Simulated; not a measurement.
# NaScO2, PBE: a self-consistent calculation at fixed positions

Program: an electronic-structure code (development build), plane waves with its own PAW datasets. The cell is strained, with displaced atoms. It was generated, and needn't be a real material.

## Input

Lengths are in Å, energies in eV and positions fractional. Keys for the starting density, mixing and convergence are left out.

```yaml
crystal:
  lattice:
    - [3.141214, -0.014925, -0.034766]
    - [-1.583533, 2.68699, 0.006448]
    - [-0.050937, -1.807978, 5.211616]
  atoms:
    - { symbol: Na, position: [0.503758, 0.942498, 0.466358] }
    - { symbol: Sc, position: [0.969287, 0.077885, 0.977886] }
    - { symbol: O, position: [0.24791, 0.544276, 0.794609] }
    - { symbol: O, position: [0.747817, 0.471042, 0.233065] }
kpoints:
  mp_grid: { grid: [7, 7, 4], shift: [0.5, 0.5, 0.0] }
magnetization:
  spin_polarized: false
scf:
  occupations: { method: fermi_dirac }
  lower_state_search: "off"
hamiltonian:
  pseudopotentials: { kind: paw }
  xc: pbe
basis:
  ecutwfc: 420
```

## Result

- Free energy: -4762.6479 eV per cell, -1190.6620 eV per atom (its zero depends on the PAW datasets)
- Energy extrapolated to zero smearing: -4762.6479 eV per cell
- Valence electrons: 32
- k-points at the start of the run: 99
- Spin: not polarised

Electrons near each atom are the smooth valence density's integral over a sphere (radii in Å: Na 1.40, Sc 1.40, O 0.95). The spheres may overlap, only waves up to 11 Å⁻¹ are summed, and the values aren't ionic charges.

| Atom | Electrons |
|---|---|
| Na 1 | 8.75 |
| Sc 2 | 10.48 |
| O 3 | 5.81 |
| O 4 | 5.73 |

Long-wave Fourier components of the smooth valence density, as the integral over the cell of the density times exp(-iG·r), in electrons:

| h k l | d, Å | Re | Im |
|---|---|---|---|
| 0 0 1 | 5.203 | 3.08 | -0.71 |
| 1 -1 0 | 2.688 | -3.38 | 5.92 |
| 1 0 0 | 2.648 | -0.75 | 1.24 |
| 0 1 -1 | 2.644 | -1.37 | -4.26 |
| 0 0 2 | 2.602 | 3.62 | 5.44 |
| 1 0 -1 | 2.569 | 3.61 | -1.95 |
| 1 -1 1 | 2.557 | 1.76 | 3.18 |
| 0 1 0 | 2.528 | 2.78 | -0.01 |
| 1 -1 -1 | 2.248 | 15.3 | 0.17 |
| 0 1 -2 | 2.218 | 16.0 | -2.70 |
| 1 0 1 | 2.195 | 16.8 | 2.06 |
| 1 0 -2 | 2.066 | -3.05 | 1.56 |
| 1 -1 2 | 2.036 | -3.98 | 3.38 |
| 0 1 1 | 2.025 | -3.14 | -4.03 |

This state isn't known to be the ground state.
